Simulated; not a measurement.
# Li4Co2Sn2S8, r2SCAN: a self-consistent calculation at fixed positions

Program: an electronic-structure code (development build), plane waves with its own PAW datasets. The cell matches entry 4342512 of the Crystallography Open Database, at 0.974 times its volume per atom.

## Input

Lengths are in Å, energies in eV and positions fractional. Keys for the starting density, mixing and convergence are left out.

```yaml
crystal:
  lattice:
    - [6.2886486, 0.0, 0.0]
    - [0.0, 6.66062188, 0.0]
    - [0.00164572, 0.0, 7.87211271]
  atoms:
    - { symbol: Li, position: [0.296, 0.1626, 0.447] }
    - { symbol: Li, position: [0.796, 0.8374, 0.947] }
    - { symbol: Li, position: [0.308, 0.66, 0.207] }
    - { symbol: Li, position: [0.808, 0.34, 0.707] }
    - { symbol: Co, position: [0.7995, 0.32729, 0.2065] }
    - { symbol: Co, position: [0.2995, 0.67271, 0.7065] }
    - { symbol: Sn, position: [0.29901, 0.17253, 0.95221] }
    - { symbol: Sn, position: [0.79901, 0.82747, 0.45221] }
    - { symbol: S, position: [0.4287, 0.3297, 0.1985] }
    - { symbol: S, position: [0.9287, 0.6703, 0.6985] }
    - { symbol: S, position: [0.9231, 0.183, 0.9564] }
    - { symbol: S, position: [0.4231, 0.817, 0.4564] }
    - { symbol: S, position: [0.4177, 0.837, 0.9502] }
    - { symbol: S, position: [0.9177, 0.163, 0.4502] }
    - { symbol: S, position: [0.424, 0.342, 0.7082] }
    - { symbol: S, position: [0.924, 0.658, 0.2082] }
kpoints:
  mp_grid: { grid: [3, 3, 3], shift: [0.5, 0.5, 0.0] }
magnetization:
  spin_polarized: false
scf:
  occupations: { method: gaussian, width: 0.044 }
  lower_state_search: "off"
hamiltonian:
  pseudopotentials: { kind: paw }
  xc: r2scan
total_charge: 2
basis:
  ecutwfc: 500
```

## Result

- Free energy: -30427.6807 eV per cell, -1901.7300 eV per atom (its zero depends on the PAW datasets)
- Energy extrapolated to zero smearing: -30427.6693 eV per cell
- Valence electrons: 120
- k-points at the start of the run: 10
- Spin: not polarised

Electrons near each atom are the smooth valence density's integral over a sphere (radii in Å: Li 1.40, Co 1.39, Sn 1.40, S 1.32). The spheres may overlap, only waves up to 11 Å⁻¹ are summed, and the values aren't ionic charges.

| Atom | Electrons |
|---|---|
| Li 1 | 2.81 |
| Li 2 | 2.81 |
| Li 3 | 2.94 |
| Li 4 | 2.94 |
| Co 5 | 16.35 |
| Co 6 | 16.35 |
| Sn 7 | 12.41 |
| Sn 8 | 12.41 |
| S 9 | 5.35 |
| S 10 | 5.35 |
| S 11 | 5.34 |
| S 12 | 5.34 |
| S 13 | 5.33 |
| S 14 | 5.33 |
| S 15 | 5.30 |
| S 16 | 5.30 |

Long-wave Fourier components of the smooth valence density, as its integral over the cell times exp(-iG·r), in electrons:

| h k l | d, Å | Re | Im |
|---|---|---|---|
| 0 1 0 | 6.661 | -4.48 | 0.00 |
| 0 1 1 | 5.085 | -17.5 | -22.1 |
| 0 1 -1 | 5.085 | 17.5 | -22.1 |
| 1 0 1 | 4.914 | 24.9 | -18.4 |
| 1 0 -1 | 4.913 | -31.5 | -0.57 |
| 1 1 0 | 4.573 | 7.35 | -2.65 |
| 1 -1 0 | 4.573 | -7.35 | 2.65 |
| 1 1 1 | 3.954 | -11.5 | -7.04 |
| 1 -1 1 | 3.954 | -11.5 | -7.04 |
| 1 1 -1 | 3.954 | 4.81 | -12.1 |
| 1 -1 -1 | 3.954 | 4.81 | -12.1 |
| 0 0 2 | 3.936 | -8.08 | -3.03 |
| 0 1 2 | 3.389 | 31.1 | 20.3 |
| 0 1 -2 | 3.389 | 31.1 | -20.3 |

This state isn't known to be the ground state.
